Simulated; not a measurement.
# Co3S2Sn2, r2SCAN +U: a self-consistent calculation at fixed positions

Program: an electronic-structure code (development build), plane waves with its own PAW datasets. The cell is strained, with displaced atoms. It was generated, and needn't be a real material.

## Input

Lengths are in Å, energies in eV and positions fractional. Keys for the starting density, mixing and convergence are left out.

```yaml
crystal:
  lattice:
    - [2.671548, 4.635537, 0.007182]
    - [-2.711164, 4.658409, 0.022761]
    - [0.00048, -3.083858, 4.374675]
  atoms:
    - { symbol: Co, position: [0.996552, 0.003991, 0.494563], spin: 3.0 }
    - { symbol: Co, position: [0.493881, 0.991227, 0.489265], spin: 3.0 }
    - { symbol: Co, position: [0.993106, 0.482535, 0.499358], spin: 3.0 }
    - { symbol: S, position: [0.273525, 0.285803, 0.825212], spin: 0.0 }
    - { symbol: S, position: [0.706301, 0.732453, 0.141704], spin: 0.0 }
    - { symbol: Sn, position: [0.502344, 0.496722, 0.500249], spin: 0.0 }
    - { symbol: Sn, position: [0.005756, 0.000468, 0.009775], spin: 0.0 }
kpoints:
  mp_grid: { grid: [4, 4, 4], shift: [0.5, 0.0, 0.5] }
magnetization:
  spin_polarized: true
scf:
  occupations: { method: methfessel_paxton, width: 0.052 }
hamiltonian:
  pseudopotentials: { kind: paw }
  xc: r2scan
  hubbard:
    projectors: all-electron-ortho-atomic
    sites: [{ species: Co, l: d, u_eff: 4.95 }]
basis:
  ecutwfc: 500
```

## Result

- Free energy: -29277.8082 eV per cell, -4182.5440 eV per atom (its zero depends on the PAW datasets)
- Energy extrapolated to zero smearing: -29277.8082 eV per cell
- Valence electrons: 91
- k-points at the start of the run: 32
- Spin: collinear
- Total spin moment of the cell: about 3.7 μB

Electrons near each atom are the smooth valence density's integral over a sphere (radii in Å: Co 1.39, S 1.32, Sn 1.40). The spheres may overlap, only waves up to 11 Å⁻¹ are summed, and the values aren't ionic charges. The spin moments are the program's own, from other spheres that don't overlap.

| Atom | Electrons | Spin moment, μB |
|---|---|---|
| Co 1 | 17.18 | 1.48 |
| Co 2 | 17.20 | 1.44 |
| Co 3 | 17.22 | 1.41 |
| S 4 | 5.87 | -0.13 |
| S 5 | 5.62 | -0.12 |
| Sn 6 | 12.38 | -0.13 |
| Sn 7 | 12.28 | -0.02 |

Long-wave Fourier components of the smooth valence density, as its integral over the cell times exp(-iG·r), in electrons:

| h k l | d, Å | Re | Im |
|---|---|---|---|
| 0 1 0 | 4.417 | 13.3 | -1.36 |
| 0 0 1 | 4.385 | -39.4 | -1.70 |
| 1 0 0 | 4.374 | 12.8 | 0.04 |
| 1 1 -1 | 4.373 | 12.8 | 3.44 |
| 1 1 0 | 3.807 | -1.13 | -3.87 |
| 0 1 -1 | 3.796 | -1.26 | 4.31 |
| 1 0 -1 | 3.795 | -1.39 | -0.39 |
| 0 1 1 | 2.700 | 6.00 | -0.39 |
| 1 2 -1 | 2.695 | 7.37 | -1.68 |
| 1 -1 0 | 2.691 | 6.95 | 1.58 |
| 1 0 1 | 2.681 | 5.65 | -0.28 |
| 1 1 -2 | 2.676 | 5.80 | -2.06 |
| 2 1 -1 | 2.675 | 6.71 | 1.40 |
| 1 2 0 | 2.305 | 12.0 | 0.42 |

This state isn't known to be the ground state.
